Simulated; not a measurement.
# Ag2K2Te2, r2SCAN: a self-consistent calculation at fixed positions

Program: an electronic-structure code (development build), plane waves with its own PAW datasets. The cell is a known structure type with other elements put in, then strained and with its atoms displaced. It was generated, and needn't be a real material.

## Input

Lengths are in Å, energies in eV and positions fractional. Keys for the starting density, mixing and convergence are left out.

```yaml
crystal:
  lattice:
    - [2.262816, 3.923565, 0.017611]
    - [-2.243891, 3.912639, -0.006977]
    - [0.051568, 0.012876, 9.418748]
  atoms:
    - { symbol: Ag, position: [0.374984, 0.31962, 0.249083] }
    - { symbol: Ag, position: [0.650118, 0.65911, 0.761371] }
    - { symbol: K, position: [0.016886, 0.99459, 0.982088] }
    - { symbol: K, position: [0.02973, 0.989784, 0.506168] }
    - { symbol: Te, position: [0.300407, 0.322108, 0.737057] }
    - { symbol: Te, position: [0.694467, 0.670702, 0.246483] }
kpoints:
  mp_grid: { grid: [5, 5, 2], shift: [0.0, 0.5, 0.5] }
magnetization:
  spin_polarized: false
scf:
  occupations: { method: cold, width: 0.2496 }
  lower_state_search: "off"
hamiltonian:
  pseudopotentials: { kind: paw }
  xc: r2scan
basis:
  ecutwfc: 500
```

## Result

- Free energy: -32286.3481 eV per cell, -5381.0580 eV per atom (its zero depends on the PAW datasets)
- Energy extrapolated to zero smearing: -32286.3481 eV per cell
- Valence electrons: 88
- k-points at the start of the run: 25
- Spin: not polarised

Electrons near each atom are the smooth valence density's integral over a sphere (radii in Å: Ag 1.40, K 1.40, Te 1.40). The spheres may overlap, only waves up to 11 Å⁻¹ are summed, and the values aren't ionic charges.

| Atom | Electrons |
|---|---|
| Ag 1 | 18.26 |
| Ag 2 | 18.26 |
| K 3 | 7.87 |
| K 4 | 7.87 |
| Te 5 | 14.35 |
| Te 6 | 14.32 |

Long-wave Fourier components of the smooth valence density, as the integral over the cell of the density times exp(-iG·r), in electrons:

| h k l | d, Å | Re | Im |
|---|---|---|---|
| 0 0 1 | 9.418 | 0.46 | 1.12 |
| 0 0 2 | 4.709 | -43.4 | 0.46 |
| 1 1 0 | 3.918 | -14.1 | -1.68 |
| 1 0 0 | 3.915 | -14.5 | -0.42 |
| 0 1 0 | 3.898 | -12.5 | -0.60 |
| 1 0 1 | 3.629 | -1.17 | 5.27 |
| 1 1 1 | 3.621 | 10.9 | -1.39 |
| 1 1 -1 | 3.614 | -10.8 | -1.35 |
| 0 1 -1 | 3.612 | 5.10 | 1.93 |
| 1 0 -1 | 3.601 | 0.36 | -0.63 |
| 0 1 1 | 3.592 | -5.77 | 1.30 |
| 0 0 3 | 3.139 | -1.58 | 2.88 |
| 1 0 2 | 3.026 | 29.9 | -2.25 |
| 1 1 2 | 3.016 | 34.4 | 0.90 |

This state isn't known to be the ground state.
